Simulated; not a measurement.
# K8Cr6, r2SCAN: a self-consistent calculation at fixed positions

Program: an electronic-structure code (development build), plane waves with its own PAW datasets. The cell is a known structure type with other elements put in, at an estimated volume. It was generated, and needn't be a real material.

## Input

Lengths are in Å, energies in eV and positions fractional. Keys for the starting density, mixing and convergence are left out.

```yaml
crystal:
  lattice:
    - [4.943656, 0.0, 0.0]
    - [2.471828, -5.481692, 0.0]
    - [0.0, 0.0, -14.47946]
  atoms:
    - { symbol: K, position: [0.4805, 0.039, 0.75] }
    - { symbol: K, position: [0.5195, 0.961, 0.25] }
    - { symbol: K, position: [0.1922, 0.6156, 0.61037] }
    - { symbol: K, position: [0.8078, 0.3844, 0.11037] }
    - { symbol: K, position: [0.8078, 0.3844, 0.38963] }
    - { symbol: K, position: [0.1922, 0.6156, 0.88963] }
    - { symbol: Cr, position: [0.8847, 0.2306, 0.87657] }
    - { symbol: Cr, position: [0.1153, 0.7694, 0.37657] }
    - { symbol: Cr, position: [0.1153, 0.7694, 0.12343] }
    - { symbol: Cr, position: [0.8847, 0.2306, 0.62343] }
    - { symbol: K, position: [0.5, 0.0, 0.5] }
    - { symbol: K, position: [0.5, 0.0, 0.0] }
    - { symbol: Cr, position: [0.7844, 0.4312, 0.75] }
    - { symbol: Cr, position: [0.2156, 0.5688, 0.25] }
kpoints:
  mp_grid: { grid: [4, 4, 2], shift: [0.0, 0.5, 0.0] }
magnetization:
  spin_polarized: false
scf:
  occupations: { method: fermi_dirac }
  lower_state_search: "off"
hamiltonian:
  pseudopotentials: { kind: paw }
  xc: r2scan
basis:
  ecutwfc: 500
```

## Result

- Free energy: -32609.2730 eV per cell, -2329.2338 eV per atom (its zero depends on the PAW datasets)
- Energy extrapolated to zero smearing: -32608.9271 eV per cell
- Valence electrons: 156
- k-points at the start of the run: 12
- Spin: not polarised

Electrons near each atom are the smooth valence density's integral over a sphere (radii in Å: K 1.40, Cr 1.40). The spheres may overlap, only waves up to 11 Å⁻¹ are summed, and the values aren't ionic charges.

| Atom | Electrons |
|---|---|
| K 1 | 7.94 |
| K 2 | 7.94 |
| K 3 | 7.91 |
| K 4 | 7.91 |
| K 5 | 7.91 |
| K 6 | 7.91 |
| Cr 7 | 13.27 |
| Cr 8 | 13.27 |
| Cr 9 | 13.27 |
| Cr 10 | 13.27 |
| K 11 | 7.90 |
| K 12 | 7.90 |
| Cr 13 | 13.63 |
| Cr 14 | 13.63 |

Long-wave Fourier components of the smooth valence density, as its integral over the cell times exp(-iG·r), in electrons:

| h k l | d, Å | Re | Im |
|---|---|---|---|
| 0 0 2 | 7.240 | -19.4 | 0.00 |
| 0 1 0 | 5.482 | -9.69 | 0.00 |
| 0 1 1 | 5.127 | 35.3 | 0.00 |
| 0 1 -1 | 5.127 | -35.3 | 0.00 |
| 1 0 0 | 4.507 | 22.7 | 0.00 |
| 1 1 0 | 4.507 | 22.7 | 0.00 |
| 0 1 2 | 4.370 | 17.5 | 0.00 |
| 0 1 -2 | 4.370 | 17.5 | 0.00 |
| 1 0 1 | 4.303 | -26.2 | 0.00 |
| 1 0 -1 | 4.303 | 26.2 | 0.00 |
| 1 1 1 | 4.303 | 26.2 | 0.00 |
| 1 1 -1 | 4.303 | -26.2 | 0.00 |
| 1 0 2 | 3.826 | -2.58 | 0.00 |
| 1 0 -2 | 3.826 | -2.58 | 0.00 |

This state isn't known to be the ground state.
